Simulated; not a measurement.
# Cu2Na2Te2, a composed functional: a self-consistent calculation at fixed positions

Program: an electronic-structure code (development build), plane waves with its own PAW datasets. The cell is strained, with displaced atoms. It was generated, and needn't be a real material.

## Input

Lengths are in Å, energies in eV and positions fractional. Keys for the starting density, mixing and convergence are left out.

```yaml
crystal:
  lattice:
    - [4.326576, -0.027025, 0.007567]
    - [-0.027025, 4.370454, -0.031739]
    - [0.012283, -0.051521, 7.043721]
  atoms:
    - { symbol: Cu, position: [0.718421, 0.182951, 0.506502] }
    - { symbol: Cu, position: [0.316817, 0.767722, 0.506445] }
    - { symbol: Na, position: [0.317468, 0.244525, 0.148015] }
    - { symbol: Na, position: [0.720815, 0.774484, 0.847096] }
    - { symbol: Te, position: [0.255165, 0.23328, 0.690163] }
    - { symbol: Te, position: [0.722487, 0.77144, 0.245147] }
kpoints:
  mp_grid: { grid: [3, 3, 2], shift: [0, 0, 0] }
magnetization:
  spin_polarized: false
scf:
  occupations: { method: gaussian, width: 0.1465 }
hamiltonian:
  pseudopotentials: { kind: paw }
  xc: { exchange: pbe, correlation: pbe, exx: { coeff: 0.165 } }
basis:
  ecutwfc: 420
```

## Result

The hybrid ran on the mesh above. Its free energy and density were then corrected to a 4×4×3 mesh, by adding the change that a PBE run showed between the two meshes.

- Free energy: -30189.6190 eV per cell, -5031.6032 eV per atom (its zero depends on the PAW datasets)
- Valence electrons: 88
- k-points at the start of the run: 10
- Spin: not polarised

Electrons near each atom are the smooth valence density's integral over a sphere (radii in Å: Cu 1.40, Na 1.40, Te 1.40). The spheres may overlap, only waves up to 11 Å⁻¹ are summed, and the values aren't ionic charges.

| Atom | Electrons |
|---|---|
| Cu 1 | 18.68 |
| Cu 2 | 18.66 |
| Na 3 | 8.34 |
| Na 4 | 8.32 |
| Te 5 | 14.35 |
| Te 6 | 14.32 |

Long-wave Fourier components of the smooth valence density, as the integral over the cell of the density times exp(-iG·r), in electrons:

| h k l | d, Å | Re | Im |
|---|---|---|---|
| 0 0 1 | 7.043 | -31.0 | 0.54 |
| 0 1 0 | 4.370 | 13.0 | 1.26 |
| 1 0 0 | 4.326 | -17.0 | 1.51 |
| 0 1 -1 | 3.738 | -17.6 | 2.25 |
| 1 0 1 | 3.692 | 17.3 | 5.93 |
| 0 1 1 | 3.689 | 1.79 | 3.50 |
| 1 0 -1 | 3.681 | -3.00 | 0.97 |
| 0 0 2 | 3.522 | 7.99 | -10.7 |
| 1 -1 0 | 3.094 | 2.60 | 8.65 |
| 1 1 0 | 3.056 | -7.32 | 2.38 |
| 1 -1 1 | 2.846 | 31.0 | -8.44 |
| 1 -1 -1 | 2.819 | 31.9 | -6.34 |
| 1 1 -1 | 2.811 | -30.4 | -0.56 |
| 1 1 1 | 2.795 | -25.6 | 1.62 |

This state isn't known to be the ground state.
